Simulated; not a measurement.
# Sr2F4Fe, BLYP: a self-consistent calculation at fixed positions

Program: an electronic-structure code (development build), plane waves with its own PAW datasets. The cell is a known structure type with other elements put in, at an estimated volume. It was generated, and needn't be a real material.

## Input

Lengths are in Å, energies in eV and positions fractional. Keys for the starting density, mixing and convergence are left out.

```yaml
crystal:
  lattice:
    - [0.0, 3.86491321, 0.0]
    - [3.86491321, 0.0, 0.0]
    - [1.9324571, 1.9324571, -6.24262615]
  atoms:
    - { symbol: Sr, position: [0.3538, 0.3538, 0.2924] }
    - { symbol: Sr, position: [0.6462, 0.6462, 0.7076] }
    - { symbol: F, position: [0.0, 0.5, 0.0] }
    - { symbol: F, position: [0.5, 0.0, 0.0] }
    - { symbol: Fe, position: [0.0, 0.0, 0.0] }
    - { symbol: F, position: [0.1546, 0.1546, 0.6908] }
    - { symbol: F, position: [0.8454, 0.8454, 0.3092] }
kpoints:
  mp_grid: { grid: [5, 5, 3], shift: [0.5, 0.5, 0.0] }
magnetization:
  spin_polarized: false
scf:
  occupations: { method: fermi_dirac }
  lower_state_search: "off"
hamiltonian:
  pseudopotentials: { kind: paw }
  xc: blyp
basis:
  ecutwfc: 420
```

## Result

- Free energy: -14848.1322 eV per cell, -2121.1617 eV per atom (its zero depends on the PAW datasets)
- Energy extrapolated to zero smearing: -14848.0402 eV per cell
- Valence electrons: 64
- k-points at the start of the run: 24
- Spin: not polarised

Electrons near each atom are the smooth valence density's integral over a sphere (radii in Å: Sr 1.40, F 0.96, Fe 1.40). The spheres may overlap, only waves up to 11 Å⁻¹ are summed, and the values aren't ionic charges.

| Atom | Electrons |
|---|---|
| Sr 1 | 8.11 |
| Sr 2 | 8.11 |
| F 3 | 6.81 |
| F 4 | 6.81 |
| Fe 5 | 16.83 |
| F 6 | 6.75 |
| F 7 | 6.75 |

Long-wave Fourier components of the smooth valence density, as its integral over the cell times exp(-iG·r), in electrons:

| h k l | d, Å | Re | Im |
|---|---|---|---|
| 0 0 1 | 6.243 | 18.8 | 0.00 |
| 0 1 0 | 3.692 | 12.5 | 0.00 |
| 0 1 1 | 3.692 | 12.5 | 0.00 |
| 1 0 0 | 3.692 | 12.5 | 0.00 |
| 1 0 1 | 3.692 | 12.5 | 0.00 |
| 0 0 2 | 3.121 | 6.40 | 0.00 |
| 0 1 2 | 2.832 | 8.87 | 0.00 |
| 0 1 -1 | 2.832 | 8.87 | 0.00 |
| 1 0 2 | 2.832 | 8.87 | 0.00 |
| 1 0 -1 | 2.832 | 8.87 | 0.00 |
| 1 -1 0 | 2.733 | 19.1 | 0.00 |
| 1 1 1 | 2.733 | 19.1 | 0.00 |
| 1 1 2 | 2.503 | -4.91 | 0.00 |
| 1 -1 1 | 2.503 | -4.91 | 0.00 |

This state isn't known to be the ground state.
